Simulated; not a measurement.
# Ge2H8, PBE: a self-consistent calculation at fixed positions

Program: an electronic-structure code (development build), plane waves with its own PAW datasets. The cell is a known structure type with other elements put in, at an estimated volume. It was generated, and needn't be a real material.

## Input

Lengths are in Å, energies in eV and positions fractional. Keys for the starting density, mixing and convergence are left out.

```yaml
crystal:
  lattice:
    - [0.0, 4.355216, 0.0]
    - [4.249598, -2.177608, 0.0]
    - [-0.146715, 2.177608, -7.314791]
  atoms:
    - { symbol: Ge, position: [0.9258, 0.75, 0.75] }
    - { symbol: Ge, position: [0.0742, 0.25, 0.25] }
    - { symbol: H, position: [0.9698, 0.4509, 0.8035] }
    - { symbol: H, position: [0.3224, 0.0491, 0.6965] }
    - { symbol: H, position: [0.0302, 0.5491, 0.1965] }
    - { symbol: H, position: [0.6776, 0.9509, 0.3035] }
    - { symbol: H, position: [0.7493, 0.6467, 0.5765] }
    - { symbol: H, position: [0.6791, 0.8533, 0.9235] }
    - { symbol: H, position: [0.2507, 0.3533, 0.4235] }
    - { symbol: H, position: [0.3209, 0.1467, 0.0765] }
kpoints:
  mp_grid: { grid: [5, 4, 3], shift: [0.0, 0.0, 0.0] }
magnetization:
  spin_polarized: false
scf:
  occupations: { method: fermi_dirac }
  lower_state_search: "off"
hamiltonian:
  pseudopotentials: { kind: paw }
  xc: pbe
basis:
  ecutwfc: 420
```

## Result

- Free energy: -8715.2538 eV per cell, -871.5254 eV per atom (its zero depends on the PAW datasets)
- Energy extrapolated to zero smearing: -8715.2538 eV per cell
- Valence electrons: 36
- k-points at the start of the run: 31
- Spin: not polarised

Electrons near each atom are the smooth valence density's integral over a sphere (radii in Å: Ge 1.40, H 0.66). The spheres may overlap, only waves up to 11 Å⁻¹ are summed, and the values aren't ionic charges.

| Atom | Electrons |
|---|---|
| Ge 1 | 13.24 |
| Ge 2 | 13.24 |
| H 3 | 0.63 |
| H 4 | 0.63 |
| H 5 | 0.63 |
| H 6 | 0.63 |
| H 7 | 0.64 |
| H 8 | 0.64 |
| H 9 | 0.64 |
| H 10 | 0.64 |

Long-wave Fourier components of the smooth valence density, as its integral over the cell times exp(-iG·r), in electrons:

| h k l | d, Å | Re | Im |
|---|---|---|---|
| 1 0 0 | 3.755 | 19.4 | 0.00 |
| 1 -1 1 | 3.755 | 19.4 | 0.00 |
| 1 0 1 | 3.738 | -9.84 | 0.00 |
| 1 -1 0 | 3.738 | 9.84 | 0.00 |
| 0 1 -1 | 3.706 | 22.4 | 0.00 |
| 0 0 2 | 3.657 | -22.0 | 0.00 |
| 0 1 1 | 3.642 | -20.9 | 0.00 |
| 1 0 -1 | 3.048 | 9.14 | 0.00 |
| 1 -1 2 | 3.048 | -9.14 | 0.00 |
| 1 -1 -1 | 3.021 | -19.0 | 0.00 |
| 1 0 2 | 3.021 | -19.0 | 0.00 |
| 1 1 0 | 2.350 | -11.2 | 0.00 |
| 1 -2 1 | 2.350 | 11.2 | 0.00 |
| 1 0 -2 | 2.345 | -14.8 | 0.00 |

This state isn't known to be the ground state.
